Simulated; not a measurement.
# Mn2H2Cd8, r2SCAN: a self-consistent calculation at fixed positions

Program: an electronic-structure code (development build), plane waves with its own PAW datasets. The cell is a known structure type with other elements put in, at an estimated volume. It was generated, and needn't be a real material.

## Input

Lengths are in Å, energies in eV and positions fractional. Keys for the starting density, mixing and convergence are left out.

```yaml
crystal:
  lattice:
    - [6.008186, 0.0, 0.0]
    - [0.0, 7.1697, 0.0]
    - [-0.123731, 0.0, 6.217652]
  atoms:
    - { symbol: Mn, position: [0.5, 0.6849, 0.25] }
    - { symbol: Mn, position: [0.5, 0.3151, 0.75] }
    - { symbol: H, position: [0.0, 0.18, 0.25] }
    - { symbol: H, position: [0.0, 0.82, 0.75] }
    - { symbol: Cd, position: [0.211, 0.102, 0.941] }
    - { symbol: Cd, position: [0.789, 0.102, 0.559] }
    - { symbol: Cd, position: [0.789, 0.898, 0.059] }
    - { symbol: Cd, position: [0.211, 0.898, 0.441] }
    - { symbol: Cd, position: [0.25, 0.375, 0.392] }
    - { symbol: Cd, position: [0.75, 0.375, 0.108] }
    - { symbol: Cd, position: [0.75, 0.625, 0.608] }
    - { symbol: Cd, position: [0.25, 0.625, 0.892] }
kpoints:
  mp_grid: { grid: [3, 3, 3], shift: [0.5, 0.5, 0.5] }
magnetization:
  spin_polarized: false
scf:
  occupations: { method: cold, width: 0.0466 }
  lower_state_search: "off"
hamiltonian:
  pseudopotentials: { kind: paw }
  xc: r2scan
total_charge: -1
basis:
  ecutwfc: 500
```

## Result

- Free energy: -73964.6540 eV per cell, -6163.7212 eV per atom (its zero depends on the PAW datasets)
- Energy extrapolated to zero smearing: -73964.6547 eV per cell
- Valence electrons: 193
- k-points at the start of the run: 10
- Spin: not polarised

Electrons near each atom are the smooth valence density's integral over a sphere (radii in Å: Mn 1.40, H 0.66, Cd 1.40). The spheres may overlap, only waves up to 11 Å⁻¹ are summed, and the values aren't ionic charges.

| Atom | Electrons |
|---|---|
| Mn 1 | 14.26 |
| Mn 2 | 14.26 |
| H 3 | 0.59 |
| H 4 | 0.59 |
| Cd 5 | 18.71 |
| Cd 6 | 18.71 |
| Cd 7 | 18.71 |
| Cd 8 | 18.71 |
| Cd 9 | 18.70 |
| Cd 10 | 18.70 |
| Cd 11 | 18.70 |
| Cd 12 | 18.70 |

Long-wave Fourier components of the smooth valence density, as its integral over the cell times exp(-iG·r), in electrons:

| h k l | d, Å | Re | Im |
|---|---|---|---|
| 0 1 0 | 7.170 | -3.40 | 0.00 |
| 1 0 0 | 6.007 | -8.15 | 0.00 |
| 0 1 1 | 4.697 | 6.88 | 0.00 |
| 0 1 -1 | 4.697 | -6.88 | 0.00 |
| 1 1 0 | 4.604 | 23.7 | 0.00 |
| 1 -1 0 | 4.604 | 23.7 | 0.00 |
| 1 1 -1 | 3.728 | 20.1 | 0.00 |
| 1 -1 -1 | 3.728 | -20.1 | 0.00 |
| 1 1 1 | 3.674 | -18.9 | 0.00 |
| 1 -1 1 | 3.674 | 18.9 | 0.00 |
| 0 2 0 | 3.585 | 0.31 | 0.00 |
| 0 0 2 | 3.109 | 29.7 | 0.00 |
| 0 2 1 | 3.106 | 37.1 | 0.00 |
| 0 2 -1 | 3.106 | -37.1 | 0.00 |

This state isn't known to be the ground state.
